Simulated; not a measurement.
# Zn2Cu4Ge2S8, a composed functional: a self-consistent calculation at fixed positions

Program: an electronic-structure code (development build), plane waves with its own PAW datasets. The cell is a known structure type with other elements put in, at an estimated volume. It was generated, and needn't be a real material.

## Input

Lengths are in Å, energies in eV and positions fractional. Keys for the starting density, mixing and convergence are left out.

```yaml
crystal:
  lattice:
    - [7.677989, 0.0, 0.0]
    - [0.0, 6.54911, 0.0]
    - [0.0, 0.0, 6.257592]
  atoms:
    - { symbol: Zn, position: [0.0, 0.6609, 0.4996] }
    - { symbol: Zn, position: [0.5, 0.3391, 0.9996] }
    - { symbol: Cu, position: [0.25186, 0.17587, 0.49469] }
    - { symbol: Cu, position: [0.24814, 0.82413, 0.99469] }
    - { symbol: Cu, position: [0.74814, 0.17587, 0.49469] }
    - { symbol: Cu, position: [0.75186, 0.82413, 0.99469] }
    - { symbol: Ge, position: [0.0, 0.32461, 0.0008] }
    - { symbol: Ge, position: [0.5, 0.67539, 0.5008] }
    - { symbol: S, position: [0.2345, 0.1606, 0.1266] }
    - { symbol: S, position: [0.2655, 0.8394, 0.6266] }
    - { symbol: S, position: [0.7655, 0.1606, 0.1266] }
    - { symbol: S, position: [0.7345, 0.8394, 0.6266] }
    - { symbol: S, position: [0.0, 0.3117, 0.6455] }
    - { symbol: S, position: [0.5, 0.6883, 0.1455] }
    - { symbol: S, position: [0.0, 0.6487, 0.1116] }
    - { symbol: S, position: [0.5, 0.3513, 0.6116] }
kpoints:
  mp_grid: { grid: [3, 3, 3], shift: [0.5, 0.5, 0.5] }
magnetization:
  spin_polarized: false
scf:
  occupations: { method: fermi_dirac }
  lower_state_search: "off"
hamiltonian:
  pseudopotentials: { kind: paw }
  xc: { exchange: r2scan, correlation: pbe }
basis:
  ecutwfc: 500
```

## Result

- Free energy: -49033.3349 eV per cell, -3064.5834 eV per atom (its zero depends on the PAW datasets)
- Energy extrapolated to zero smearing: -49033.3348 eV per cell
- Valence electrons: 176
- k-points at the start of the run: 8
- Spin: not polarised

Electrons near each atom are the smooth valence density's integral over a sphere (radii in Å: Zn 1.40, Cu 1.40, Ge 1.40, S 1.32). The spheres may overlap, only waves up to 11 Å⁻¹ are summed, and the values aren't ionic charges.

| Atom | Electrons |
|---|---|
| Zn 1 | 11.11 |
| Zn 2 | 11.11 |
| Cu 3 | 18.68 |
| Cu 4 | 18.68 |
| Cu 5 | 18.68 |
| Cu 6 | 18.68 |
| Ge 7 | 13.34 |
| Ge 8 | 13.34 |
| S 9 | 5.47 |
| S 10 | 5.47 |
| S 11 | 5.47 |
| S 12 | 5.47 |
| S 13 | 5.49 |
| S 14 | 5.49 |
| S 15 | 5.49 |
| S 16 | 5.49 |

Long-wave Fourier components of the smooth valence density, as its integral over the cell times exp(-iG·r), in electrons:

| h k l | d, Å | Re | Im |
|---|---|---|---|
| 0 1 0 | 6.549 | 9.99 | 0.00 |
| 1 1 0 | 4.983 | 0.00 | -5.53 |
| 1 -1 0 | 4.983 | 0.00 | 5.53 |
| 1 0 1 | 4.851 | 6.40 | -0.08 |
| 1 0 -1 | 4.851 | 6.40 | 0.08 |
| 0 1 1 | 4.524 | -1.64 | 22.4 |
| 0 1 -1 | 4.524 | 1.64 | 22.4 |
| 1 1 1 | 3.898 | -0.51 | 0.11 |
| 1 1 -1 | 3.898 | -0.51 | -0.11 |
| 1 -1 1 | 3.898 | -0.51 | 0.11 |
| 1 -1 -1 | 3.898 | -0.51 | -0.11 |
| 2 0 0 | 3.839 | -23.7 | 0.00 |
| 2 1 0 | 3.312 | -58.1 | 0.00 |
| 2 -1 0 | 3.312 | -58.1 | 0.00 |

This state isn't known to be the ground state.
